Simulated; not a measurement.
# Zn2Al4O8, LDA: a self-consistent calculation at fixed positions

Program: an electronic-structure code (development build), plane waves with its own PAW datasets. The cell matches entry 9006221 of the Crystallography Open Database, at 1.014 times its volume per atom.

## Input

Lengths are in Å, energies in eV and positions fractional. Keys for the starting density, mixing and convergence are left out.

```yaml
crystal:
  lattice:
    - [0.0, 4.062475, 4.062475]
    - [4.062475, 0.0, 4.062475]
    - [4.062475, 4.062475, 0.0]
  atoms:
    - { symbol: Zn, position: [0.125, 0.125, 0.125] }
    - { symbol: Zn, position: [0.875, 0.875, 0.875] }
    - { symbol: Al, position: [0.5, 0.5, 0.5] }
    - { symbol: Al, position: [0.0, 0.5, 0.5] }
    - { symbol: Al, position: [0.5, 0.5, 0.0] }
    - { symbol: Al, position: [0.5, 0.0, 0.5] }
    - { symbol: O, position: [0.2645, 0.2645, 0.2645] }
    - { symbol: O, position: [0.2935, 0.7355, 0.7355] }
    - { symbol: O, position: [0.2645, 0.2645, 0.7065] }
    - { symbol: O, position: [0.7355, 0.2935, 0.7355] }
    - { symbol: O, position: [0.7065, 0.2645, 0.2645] }
    - { symbol: O, position: [0.7355, 0.7355, 0.7355] }
    - { symbol: O, position: [0.2645, 0.7065, 0.2645] }
    - { symbol: O, position: [0.7355, 0.7355, 0.2935] }
kpoints:
  mp_grid: { grid: [4, 4, 4], shift: [0.0, 0.0, 0.0] }
magnetization:
  spin_polarized: false
scf:
  occupations: { method: fermi_dirac }
  lower_state_search: "off"
hamiltonian:
  pseudopotentials: { kind: paw }
  xc: lda
total_charge: -2
basis:
  ecutwfc: 420
```

## Result

- Free energy: -12978.9848 eV per cell, -927.0703 eV per atom (its zero depends on the PAW datasets)
- Energy extrapolated to zero smearing: -12978.9530 eV per cell
- Valence electrons: 86
- k-points at the start of the run: 8
- Spin: not polarised

Electrons near each atom are the smooth valence density's integral over a sphere (radii in Å: Zn 1.40, Al 1.40, O 0.95). The spheres may overlap, only waves up to 11 Å⁻¹ are summed, and the values aren't ionic charges.

| Atom | Electrons |
|---|---|
| Zn 1 | 12.10 |
| Zn 2 | 12.10 |
| Al 3 | 3.92 |
| Al 4 | 3.92 |
| Al 5 | 3.92 |
| Al 6 | 3.92 |
| O 7 | 5.88 |
| O 8 | 5.88 |
| O 9 | 5.88 |
| O 10 | 5.88 |
| O 11 | 5.88 |
| O 12 | 5.88 |
| O 13 | 5.88 |
| O 14 | 5.88 |

Long-wave Fourier components of the smooth valence density, as its integral over the cell times exp(-iG·r), in electrons:

| h k l | d, Å | Re | Im |
|---|---|---|---|
| 0 0 1 | 4.691 | 5.63 | 0.00 |
| 0 1 0 | 4.691 | 5.63 | 0.00 |
| 1 0 0 | 4.691 | 5.63 | 0.00 |
| 1 1 1 | 4.691 | -5.63 | 0.00 |
| 1 2 1 | 2.873 | -17.7 | 0.00 |
| 2 1 1 | 2.873 | -17.7 | 0.00 |
| 0 1 -1 | 2.873 | 17.7 | 0.00 |
| 1 0 -1 | 2.873 | 17.7 | 0.00 |
| 1 1 2 | 2.873 | -17.7 | 0.00 |
| 1 -1 0 | 2.873 | 17.7 | 0.00 |
| 0 1 2 | 2.450 | -9.29 | 0.00 |
| 0 2 1 | 2.450 | -9.29 | 0.00 |
| 1 0 2 | 2.450 | -9.29 | 0.00 |
| 1 1 -1 | 2.450 | 9.29 | 0.00 |

This state isn't known to be the ground state.
